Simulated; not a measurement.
# I8, r2SCAN: a self-consistent calculation at fixed positions

Program: an electronic-structure code (development build), plane waves with its own PAW datasets. The cell is disordered. It was generated, and needn't be a real material.

## Input

Lengths are in Å, energies in eV and positions fractional. Keys for the starting density, mixing and convergence are left out.

```yaml
crystal:
  lattice:
    - [8.115444, 1.728868, 0.106127]
    - [0.617848, 7.213813, -0.913801]
    - [-0.05147, -0.38776, 6.451126]
  atoms:
    - { symbol: I, position: [0.580744, 0.852613, 0.870912] }
    - { symbol: I, position: [0.01316, 0.209111, 0.658662] }
    - { symbol: I, position: [0.469125, 0.235542, 0.339085] }
    - { symbol: I, position: [0.992895, 0.700969, 0.59638] }
    - { symbol: I, position: [0.360991, 0.794244, 0.384634] }
    - { symbol: I, position: [0.349605, 0.472687, 0.885359] }
    - { symbol: I, position: [0.77149, 0.465633, 0.158154] }
    - { symbol: I, position: [0.94211, 0.945014, 0.146924] }
kpoints:
  mp_grid: { grid: [3, 3, 3], shift: [0.5, 0.5, 0.5] }
magnetization:
  spin_polarized: false
scf:
  occupations: { method: fermi_dirac, width: 0.0282 }
  lower_state_search: "off"
hamiltonian:
  pseudopotentials: { kind: paw }
  xc: r2scan
basis:
  ecutwfc: 500
```

## Result

- Free energy: -60219.7539 eV per cell, -7527.4692 eV per atom (its zero depends on the PAW datasets)
- Energy extrapolated to zero smearing: -60219.7320 eV per cell
- Valence electrons: 136
- k-points at the start of the run: 14
- Spin: not polarised

Electrons near each atom are the smooth valence density's integral over a sphere (radii in Å: I 1.40). The spheres may overlap, only waves up to 11 Å⁻¹ are summed, and the values aren't ionic charges.

| Atom | Electrons |
|---|---|
| I 1 | 14.88 |
| I 2 | 14.88 |
| I 3 | 14.87 |
| I 4 | 14.84 |
| I 5 | 14.85 |
| I 6 | 14.88 |
| I 7 | 14.87 |
| I 8 | 14.87 |

Long-wave Fourier components of the smooth valence density, as its integral over the cell times exp(-iG·r), in electrons:

| h k l | d, Å | Re | Im |
|---|---|---|---|
| 1 0 0 | 7.939 | -0.31 | 0.40 |
| 0 1 0 | 6.862 | -1.58 | 10.5 |
| 0 0 1 | 6.344 | -0.77 | -5.20 |
| 1 1 0 | 6.151 | 6.94 | 3.39 |
| 0 1 -1 | 5.177 | -1.70 | 5.94 |
| 1 0 1 | 5.077 | -1.33 | 26.8 |
| 1 0 -1 | 4.843 | -19.4 | 5.14 |
| 1 1 -1 | 4.744 | 2.36 | 18.0 |
| 1 -1 0 | 4.575 | 6.58 | 2.11 |
| 0 1 1 | 4.270 | -9.53 | -3.78 |
| 1 1 1 | 4.148 | 0.88 | -13.9 |
| 1 -1 1 | 4.018 | -15.4 | 21.2 |
| 2 1 0 | 3.973 | 25.9 | -12.3 |
| 2 0 0 | 3.970 | 33.3 | 28.3 |

This state isn't known to be the ground state.
